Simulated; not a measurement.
# K2NaAlF6, r2SCAN: a self-consistent calculation at fixed positions

Program: an electronic-structure code (development build), plane waves with its own PAW datasets. The cell is disordered. It was generated, and needn't be a real material.

## Input

Lengths are in Å, energies in eV and positions fractional. Keys for the starting density, mixing and convergence are left out.

```yaml
crystal:
  lattice:
    - [5.500431, -0.364959, 0.139666]
    - [0.029439, 5.344776, 0.304851]
    - [-1.055767, 0.219866, 4.602707]
  atoms:
    - { symbol: K, position: [0.891115, 0.864691, 0.001225] }
    - { symbol: K, position: [0.543761, 0.334367, 0.101683] }
    - { symbol: Na, position: [0.302393, 0.017173, 0.581206] }
    - { symbol: Al, position: [0.326607, 0.534609, 0.52587] }
    - { symbol: F, position: [0.545469, 0.793644, 0.335015] }
    - { symbol: F, position: [0.834597, 0.07739, 0.476184] }
    - { symbol: F, position: [0.031811, 0.318789, 0.578826] }
    - { symbol: F, position: [0.70887, 0.286434, 0.635982] }
    - { symbol: F, position: [0.34831, 0.89222, 0.060615] }
    - { symbol: F, position: [0.025709, 0.687014, 0.590838] }
kpoints:
  mp_grid: { grid: [4, 4, 4], shift: [0.0, 0.5, 0.5] }
magnetization:
  spin_polarized: false
scf:
  occupations: { method: fermi_dirac, width: 0.0265 }
  lower_state_search: "off"
hamiltonian:
  pseudopotentials: { kind: paw }
  xc: r2scan
basis:
  ecutwfc: 500
```

## Result

- Free energy: -9966.0974 eV per cell, -996.6097 eV per atom (its zero depends on the PAW datasets)
- Energy extrapolated to zero smearing: -9966.0956 eV per cell
- Valence electrons: 72
- k-points at the start of the run: 32
- Spin: not polarised

Electrons near each atom are the smooth valence density's integral over a sphere (radii in Å: K 1.40, Na 1.40, Al 1.40, F 0.96). The spheres may overlap, only waves up to 11 Å⁻¹ are summed, and the values aren't ionic charges.

| Atom | Electrons |
|---|---|
| K 1 | 7.89 |
| K 2 | 7.95 |
| Na 3 | 8.49 |
| Al 4 | 2.18 |
| F 5 | 6.79 |
| F 6 | 6.76 |
| F 7 | 6.76 |
| F 8 | 6.72 |
| F 9 | 6.82 |
| F 10 | 6.75 |

Long-wave Fourier components of the smooth valence density, as the integral over the cell of the density times exp(-iG·r), in electrons:

| h k l | d, Å | Re | Im |
|---|---|---|---|
| 1 0 0 | 5.397 | -0.15 | 3.78 |
| 0 1 0 | 5.322 | 13.4 | -0.11 |
| 0 0 1 | 4.612 | -14.7 | 2.57 |
| 1 0 -1 | 3.906 | -11.9 | -13.8 |
| 1 -1 0 | 3.868 | -9.16 | -4.99 |
| 1 1 0 | 3.716 | 5.37 | -2.44 |
| 0 1 1 | 3.653 | 6.78 | 5.68 |
| 0 1 -1 | 3.338 | -7.76 | 10.1 |
| 1 -1 -1 | 3.321 | 1.74 | -3.21 |
| 1 0 1 | 3.208 | -7.98 | 10.7 |
| 1 1 -1 | 3.001 | 4.50 | 6.36 |
| 1 1 1 | 2.797 | 1.31 | 6.10 |
| 1 -1 1 | 2.701 | 14.8 | -12.4 |
| 2 0 0 | 2.699 | 4.94 | 6.35 |

This state isn't known to be the ground state.
